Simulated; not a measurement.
# Cs2Os2F12, PBE: a self-consistent calculation at fixed positions

Program: an electronic-structure code (development build), plane waves with its own PAW datasets. The cell is a known structure type with other elements put in, at an estimated volume. It was generated, and needn't be a real material.

## Input

Lengths are in Å, energies in eV and positions fractional. Keys for the starting density, mixing and convergence are left out.

```yaml
crystal:
  lattice:
    - [3.86443, 5.732661, 0.0]
    - [3.86443, -5.732661, 0.0]
    - [0.0, 0.0, -5.500526]
  atoms:
    - { symbol: Cs, position: [0.25, 0.75, 0.55642] }
    - { symbol: Cs, position: [0.75, 0.25, 0.44358] }
    - { symbol: Os, position: [0.25, 0.25, 0.0] }
    - { symbol: Os, position: [0.75, 0.75, 0.0] }
    - { symbol: F, position: [0.43, 0.57, 0.8443] }
    - { symbol: F, position: [0.07, 0.93, 0.8443] }
    - { symbol: F, position: [0.57, 0.43, 0.1557] }
    - { symbol: F, position: [0.93, 0.07, 0.1557] }
    - { symbol: F, position: [0.6779, 0.9341, 0.7459] }
    - { symbol: F, position: [0.8221, 0.5659, 0.7459] }
    - { symbol: F, position: [0.9341, 0.6779, 0.2541] }
    - { symbol: F, position: [0.5659, 0.8221, 0.2541] }
    - { symbol: F, position: [0.3221, 0.0659, 0.2541] }
    - { symbol: F, position: [0.1779, 0.4341, 0.2541] }
    - { symbol: F, position: [0.0659, 0.3221, 0.7459] }
    - { symbol: F, position: [0.4341, 0.1779, 0.7459] }
kpoints:
  mp_grid: { grid: [3, 3, 3], shift: [0.0, 0.0, 0.5] }
magnetization:
  spin_polarized: false
scf:
  occupations: { method: gaussian, width: 0.1027 }
  lower_state_search: "off"
hamiltonian:
  pseudopotentials: { kind: paw }
  xc: pbe
basis:
  ecutwfc: 420
```

## Result

- Free energy: -43802.9940 eV per cell, -2737.6871 eV per atom (its zero depends on the PAW datasets)
- Energy extrapolated to zero smearing: -43802.9349 eV per cell
- Valence electrons: 134
- k-points at the start of the run: 8
- Spin: not polarised

Electrons near each atom are the smooth valence density's integral over a sphere (radii in Å: Cs 1.40, Os 1.40, F 0.96). The spheres may overlap, only waves up to 11 Å⁻¹ are summed, and the values aren't ionic charges.

| Atom | Electrons |
|---|---|
| Cs 1 | 6.79 |
| Cs 2 | 6.79 |
| Os 3 | 14.29 |
| Os 4 | 14.29 |
| F 5 | 6.62 |
| F 6 | 6.62 |
| F 7 | 6.62 |
| F 8 | 6.62 |
| F 9 | 6.63 |
| F 10 | 6.63 |
| F 11 | 6.63 |
| F 12 | 6.63 |
| F 13 | 6.63 |
| F 14 | 6.63 |
| F 15 | 6.63 |
| F 16 | 6.63 |

Long-wave Fourier components of the smooth valence density, as its integral over the cell times exp(-iG·r), in electrons:

| h k l | d, Å | Re | Im |
|---|---|---|---|
| 1 -1 0 | 5.733 | 27.8 | 0.00 |
| 0 0 1 | 5.500 | 27.0 | 0.00 |
| 0 1 1 | 4.174 | 0.16 | 0.00 |
| 0 1 -1 | 4.174 | -0.16 | 0.00 |
| 1 0 1 | 4.174 | -0.16 | 0.00 |
| 1 0 -1 | 4.174 | 0.16 | 0.00 |
| 1 -1 1 | 3.969 | 39.1 | 0.00 |
| 1 -1 -1 | 3.969 | 39.1 | 0.00 |
| 1 1 0 | 3.864 | -25.2 | 0.00 |
| 0 2 0 | 3.204 | -9.93 | 0.00 |
| 2 0 0 | 3.204 | -9.93 | 0.00 |
| 1 1 1 | 3.162 | -11.4 | 0.00 |
| 1 1 -1 | 3.162 | -11.4 | 0.00 |
| 1 -2 1 | 2.908 | 5.23 | 0.00 |

This state isn't known to be the ground state.
